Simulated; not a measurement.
# TbPt, PBE +U: a self-consistent calculation at fixed positions

Program: an electronic-structure code (development build), plane waves with its own PAW datasets. The cell is a known structure type with other elements put in, then strained and with its atoms displaced. It was generated, and needn't be a real material.

## Input

Lengths are in Å, energies in eV and positions fractional. Keys for the starting density, mixing and convergence are left out.

```yaml
crystal:
  lattice:
    - [3.436719, 0.006095, -0.002704]
    - [0.006095, 3.444002, -0.021103]
    - [-0.002704, -0.021103, 3.410221]
  atoms:
    - { symbol: Tb, position: [0.008231, 0.985466, 0.000175] }
    - { symbol: Pt, position: [0.471654, 0.500588, 0.494306] }
kpoints:
  mp_grid: { grid: [5, 5, 5], shift: [0.5, 0.5, 0.0] }
magnetization:
  spin_polarized: true
scf:
  occupations: { method: fermi_dirac }
hamiltonian:
  pseudopotentials: { kind: paw }
  xc: pbe
  hubbard:
    projectors: all-electron-ortho-atomic
    sites: [{ species: Tb, l: f, u_eff: 4.08 }]
basis:
  ecutwfc: 420
```

## Result

- Free energy: -22468.6191 eV per cell, -11234.3096 eV per atom (its zero depends on the PAW datasets)
- Energy extrapolated to zero smearing: -22468.6011 eV per cell
- Valence electrons: 37
- k-points at the start of the run: 63
- Spin: collinear
- Total spin moment of the cell: about 6.2 μB

Electrons near each atom are the smooth valence density's integral over a sphere (radii in Å: Tb 1.40, Pt 1.40). The spheres may overlap, only waves up to 11 Å⁻¹ are summed, and the values aren't ionic charges. The spin moments are the program's own, from other spheres that don't overlap.

| Atom | Electrons | Spin moment, μB |
|---|---|---|
| Tb 1 | 16.86 | 6.04 |
| Pt 2 | 17.06 | -0.01 |

Eigenvalues of the Hubbard occupation matrices (spin up; spin down):

- Tb 1 4f: 1.00 1.00 1.00 1.00 1.00 1.00 1.00; 0.01 0.01 0.01 0.01 0.01 0.01 1.00

Long-wave Fourier components of the smooth valence density, as the integral over the cell of the density times exp(-iG·r), in electrons:

| h k l | d, Å | Re | Im |
|---|---|---|---|
| 0 1 0 | 3.444 | 0.39 | 1.21 |
| 1 0 0 | 3.437 | 0.63 | -2.85 |
| 0 0 1 | 3.410 | 0.45 | -0.45 |
| 0 1 -1 | 2.438 | 18.1 | 0.53 |
| 1 1 0 | 2.437 | 18.0 | 1.87 |
| 1 -1 0 | 2.428 | 17.8 | 0.21 |
| 1 0 -1 | 2.422 | 17.9 | 0.74 |
| 1 0 1 | 2.419 | 17.8 | 1.32 |
| 0 1 1 | 2.408 | 17.8 | 1.12 |
| 1 1 -1 | 1.992 | 1.40 | -0.55 |
| 1 -1 1 | 1.985 | 1.40 | -2.41 |
| 1 1 1 | 1.974 | 1.46 | -0.99 |
| 1 -1 -1 | 1.971 | 1.32 | -1.94 |
| 0 2 0 | 1.722 | 10.6 | 1.05 |

This state isn't known to be the ground state. An open f shell has many self-consistent states, and a run often ends in a higher one.
